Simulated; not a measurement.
# CuI, r2SCAN: a self-consistent calculation at fixed positions

Program: an electronic-structure code (development build), plane waves with its own PAW datasets. The cell is strained, with displaced atoms. It was generated, and needn't be a real material.

## Input

Lengths are in Å, energies in eV and positions fractional. Keys for the starting density, mixing and convergence are left out.

```yaml
crystal:
  lattice:
    - [0.007643, 3.08356, 3.072456]
    - [3.084772, 0.007709, 3.07239]
    - [3.07037, 3.069092, 0.022111]
  atoms:
    - { symbol: Cu, position: [0.987581, 0.990426, 0.033011] }
    - { symbol: I, position: [0.262466, 0.293607, 0.173568] }
kpoints:
  mp_grid: { grid: [5, 5, 5], shift: [0.0, 0.0, 0.5] }
magnetization:
  spin_polarized: false
scf:
  occupations: { method: fermi_dirac, width: 0.064 }
  lower_state_search: "off"
hamiltonian:
  pseudopotentials: { kind: paw }
  xc: r2scan
basis:
  ecutwfc: 500
```

## Result

- Free energy: -14159.5446 eV per cell, -7079.7723 eV per atom (its zero depends on the PAW datasets)
- Energy extrapolated to zero smearing: -14159.5446 eV per cell
- Valence electrons: 36
- k-points at the start of the run: 63
- Spin: not polarised

Electrons near each atom are the smooth valence density's integral over a sphere (radii in Å: Cu 1.40, I 1.40). The spheres may overlap, only waves up to 11 Å⁻¹ are summed, and the values aren't ionic charges.

| Atom | Electrons |
|---|---|
| Cu 1 | 18.41 |
| I 2 | 15.19 |

Long-wave Fourier components of the smooth valence density, as its integral over the cell times exp(-iG·r), in electrons:

| h k l | d, Å | Re | Im |
|---|---|---|---|
| 1 1 1 | 3.558 | 14.1 | 10.3 |
| 1 0 0 | 3.547 | 14.6 | -10.2 |
| 0 1 0 | 3.546 | 12.4 | -10.1 |
| 0 0 1 | 3.524 | 20.5 | -13.3 |
| 0 1 1 | 3.074 | 4.51 | -4.28 |
| 1 0 1 | 3.072 | 5.15 | -5.95 |
| 1 1 0 | 3.061 | 4.95 | 5.59 |
| 1 2 1 | 2.177 | 19.3 | -1.15 |
| 2 1 1 | 2.176 | 19.4 | 0.46 |
| 1 -1 0 | 2.175 | 19.3 | 1.60 |
| 1 1 2 | 2.171 | 17.6 | 0.73 |
| 1 0 -1 | 2.161 | 17.7 | -0.32 |
| 0 1 -1 | 2.161 | 16.9 | -1.63 |
| 1 2 2 | 1.857 | 12.4 | -7.84 |

This state isn't known to be the ground state.
